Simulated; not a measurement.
# Sn2Pd4Tb2, a composed functional: a self-consistent calculation at fixed positions

Program: an electronic-structure code (development build), plane waves with its own PAW datasets. The cell is strained, with displaced atoms. It was generated, and needn't be a real material.

## Input

Lengths are in Å, energies in eV and positions fractional. Keys for the starting density, mixing and convergence are left out.

```yaml
crystal:
  lattice:
    - [-3.354621, 0.037708, 3.339804]
    - [3.414791, 0.089673, 3.399973]
    - [0.051964, 6.75983, 0.127381]
  atoms:
    - { symbol: Sn, position: [0.013526, 0.046644, 0.962351] }
    - { symbol: Sn, position: [0.508011, 0.53096, 0.48174] }
    - { symbol: Pd, position: [0.07054, 0.524352, 0.225994] }
    - { symbol: Pd, position: [0.408516, 0.072791, 0.722902] }
    - { symbol: Pd, position: [0.054113, 0.506132, 0.755775] }
    - { symbol: Pd, position: [0.46989, 0.959971, 0.318936] }
    - { symbol: Tb, position: [0.954358, 0.959908, 0.552326] }
    - { symbol: Tb, position: [0.544813, 0.48057, 0.002134] }
kpoints:
  mp_grid: { grid: [4, 4, 3], shift: [0.0, 0.0, 0.0] }
magnetization:
  spin_polarized: false
scf:
  occupations: { method: tetrahedron }
hamiltonian:
  pseudopotentials: { kind: paw }
  xc: { exchange: r2scan, correlation: pbe }
basis:
  ecutwfc: 500
```

## Result

- Free energy: -59921.6579 eV per cell, -7490.2072 eV per atom (its zero depends on the PAW datasets)
- Valence electrons: 138
- k-points at the start of the run: 26
- Spin: not polarised

Electrons near each atom are the smooth valence density's integral over a sphere (radii in Å: Sn 1.40, Pd 1.40, Tb 1.40). The spheres may overlap, only waves up to 11 Å⁻¹ are summed, and the values aren't ionic charges.

| Atom | Electrons |
|---|---|
| Sn 1 | 12.48 |
| Sn 2 | 12.55 |
| Pd 3 | 17.35 |
| Pd 4 | 17.67 |
| Pd 5 | 17.57 |
| Pd 6 | 17.54 |
| Tb 7 | 17.10 |
| Tb 8 | 16.87 |

Long-wave Fourier components of the smooth valence density, as its integral over the cell times exp(-iG·r), in electrons:

| h k l | d, Å | Re | Im |
|---|---|---|---|
| 0 0 1 | 6.756 | -6.00 | 8.15 |
| 0 1 0 | 4.816 | -2.43 | 0.89 |
| 1 0 0 | 4.733 | 0.38 | -14.4 |
| 0 1 1 | 3.993 | -7.22 | -2.12 |
| 1 0 1 | 3.906 | 6.66 | 9.59 |
| 0 1 -1 | 3.854 | -28.0 | -17.2 |
| 1 0 -1 | 3.848 | 0.97 | -9.25 |
| 1 -1 0 | 3.384 | -1.80 | -4.02 |
| 0 0 2 | 3.378 | -5.88 | 0.73 |
| 1 1 0 | 3.368 | -6.30 | 3.87 |
| 1 1 1 | 3.060 | 3.70 | -4.12 |
| 1 -1 -1 | 3.044 | -6.91 | -11.7 |
| 1 -1 1 | 3.008 | 13.3 | 6.84 |
| 1 1 -1 | 2.970 | 8.50 | -5.58 |

This state isn't known to be the ground state.
